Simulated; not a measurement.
# Ga2Se4Cd, r2SCAN: a self-consistent calculation at fixed positions

Program: an electronic-structure code (development build), plane waves with its own PAW datasets. The cell is strained, with displaced atoms. It was generated, and needn't be a real material.

## Input

Lengths are in Å, energies in eV and positions fractional. Keys for the starting density, mixing and convergence are left out.

```yaml
crystal:
  lattice:
    - [-0.009271, 5.26733, -0.056847]
    - [5.288172, -0.009271, 0.030011]
    - [2.61042, 2.684018, -5.161489]
  atoms:
    - { symbol: Ga, position: [0.756665, 0.259124, 0.502138] }
    - { symbol: Se, position: [0.400859, 0.445975, 0.68828] }
    - { symbol: Se, position: [0.558737, 0.12913, 0.239673] }
    - { symbol: Se, position: [0.889384, 0.856169, 0.692593] }
    - { symbol: Se, position: [0.113061, 0.672047, 0.288806] }
    - { symbol: Ga, position: [0.479637, 0.494859, 0.969477] }
    - { symbol: Cd, position: [0.993887, 0.022155, 0.030656] }
kpoints:
  mp_grid: { grid: [4, 4, 4], shift: [0.5, 0.5, 0.0] }
magnetization:
  spin_polarized: false
scf:
  occupations: { method: fermi_dirac }
  lower_state_search: "off"
hamiltonian:
  pseudopotentials: { kind: paw }
  xc: r2scan
basis:
  ecutwfc: 500
```

## Result

- Free energy: -37762.5651 eV per cell, -5394.6522 eV per atom (its zero depends on the PAW datasets)
- Energy extrapolated to zero smearing: -37762.5651 eV per cell
- Valence electrons: 110
- k-points at the start of the run: 32
- Spin: not polarised

Electrons near each atom are the smooth valence density's integral over a sphere (radii in Å: Ga 1.40, Se 1.40, Cd 1.40). The spheres may overlap, only waves up to 11 Å⁻¹ are summed, and the values aren't ionic charges.

| Atom | Electrons |
|---|---|
| Ga 1 | 12.40 |
| Se 2 | 15.51 |
| Se 3 | 15.42 |
| Se 4 | 15.23 |
| Se 5 | 15.37 |
| Ga 6 | 12.69 |
| Cd 7 | 19.21 |

Long-wave Fourier components of the smooth valence density, as the integral over the cell of the density times exp(-iG·r), in electrons:

| h k l | d, Å | Re | Im |
|---|---|---|---|
| 0 0 1 | 5.147 | 4.07 | -2.49 |
| 1 0 1 | 4.730 | -1.74 | -12.2 |
| 0 1 0 | 4.725 | 3.59 | -5.25 |
| 0 1 1 | 4.682 | 5.94 | -9.56 |
| 1 0 0 | 4.648 | 3.32 | 6.94 |
| 1 -1 0 | 3.738 | 16.2 | -5.35 |
| 1 1 1 | 3.725 | 12.7 | -1.87 |
| 1 -1 1 | 3.058 | 16.2 | 42.8 |
| 1 1 2 | 3.028 | 36.4 | -39.7 |
| 1 1 0 | 3.007 | 35.6 | 40.0 |
| 1 -1 -1 | 2.992 | 33.9 | -34.9 |
| 1 0 2 | 2.904 | 12.0 | 7.37 |
| 0 1 -1 | 2.893 | 11.0 | 12.1 |
| 0 1 2 | 2.864 | -0.46 | -23.8 |

This state isn't known to be the ground state.
